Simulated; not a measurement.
# LiB2Ni3, BLYP: a self-consistent calculation at fixed positions

Program: an electronic-structure code (development build), plane waves with its own PAW datasets. The cell is a known structure type with other elements put in, at an estimated volume. It was generated, and needn't be a real material.

## Input

Lengths are in Å, energies in eV and positions fractional. Keys for the starting density, mixing and convergence are left out.

```yaml
crystal:
  lattice:
    - [4.642422, 0.0, 0.0]
    - [-2.321211, 4.020455, 0.0]
    - [0.0, 0.0, 2.841248]
  atoms:
    - { symbol: Li, position: [0.0, 0.0, 0.0] }
    - { symbol: B, position: [0.3333, 0.6667, 0.0] }
    - { symbol: B, position: [0.6666, 0.3333, 0.0] }
    - { symbol: Ni, position: [0.5, 0.0, 0.5] }
    - { symbol: Ni, position: [0.5, 0.5, 0.5] }
    - { symbol: Ni, position: [0.0, 0.5, 0.5] }
kpoints:
  mp_grid: { grid: [5, 5, 6], shift: [0.0, 0.0, 0.5] }
magnetization:
  spin_polarized: false
scf:
  occupations: { method: fermi_dirac }
  lower_state_search: "off"
hamiltonian:
  pseudopotentials: { kind: paw }
  xc: blyp
basis:
  ecutwfc: 420
```

## Result

- Free energy: -18062.8455 eV per cell, -3010.4742 eV per atom (its zero depends on the PAW datasets)
- Energy extrapolated to zero smearing: -18062.8051 eV per cell
- Valence electrons: 63
- k-points at the start of the run: 27
- Spin: not polarised

Electrons near each atom are the smooth valence density's integral over a sphere (radii in Å: Li 1.40, B 1.15, Ni 1.38). The spheres may overlap, only waves up to 11 Å⁻¹ are summed, and the values aren't ionic charges.

| Atom | Electrons |
|---|---|
| Li 1 | 3.03 |
| B 2 | 3.44 |
| B 3 | 3.44 |
| Ni 4 | 18.80 |
| Ni 5 | 18.80 |
| Ni 6 | 18.80 |

Long-wave Fourier components of the smooth valence density, as its integral over the cell times exp(-iG·r), in electrons:

| h k l | d, Å | Re | Im |
|---|---|---|---|
| 1 0 0 | 4.021 | -15.0 | 0.00 |
| 1 -1 0 | 4.021 | -15.0 | 0.00 |
| 0 1 0 | 4.021 | -15.0 | 0.00 |
| 0 0 1 | 2.841 | -35.3 | 0.00 |
| 2 -1 0 | 2.321 | -8.47 | 0.00 |
| 1 1 0 | 2.321 | -8.47 | 0.00 |
| 1 -2 0 | 2.321 | -8.47 | 0.00 |
| 1 0 1 | 2.320 | 12.5 | 0.00 |
| 1 0 -1 | 2.320 | 12.5 | 0.00 |
| 1 -1 1 | 2.320 | 12.5 | 0.00 |
| 1 -1 -1 | 2.320 | 12.5 | 0.00 |
| 0 1 1 | 2.320 | 12.5 | 0.00 |
| 0 1 -1 | 2.320 | 12.5 | 0.00 |
| 2 0 0 | 2.010 | 32.4 | 0.00 |

This state isn't known to be the ground state.
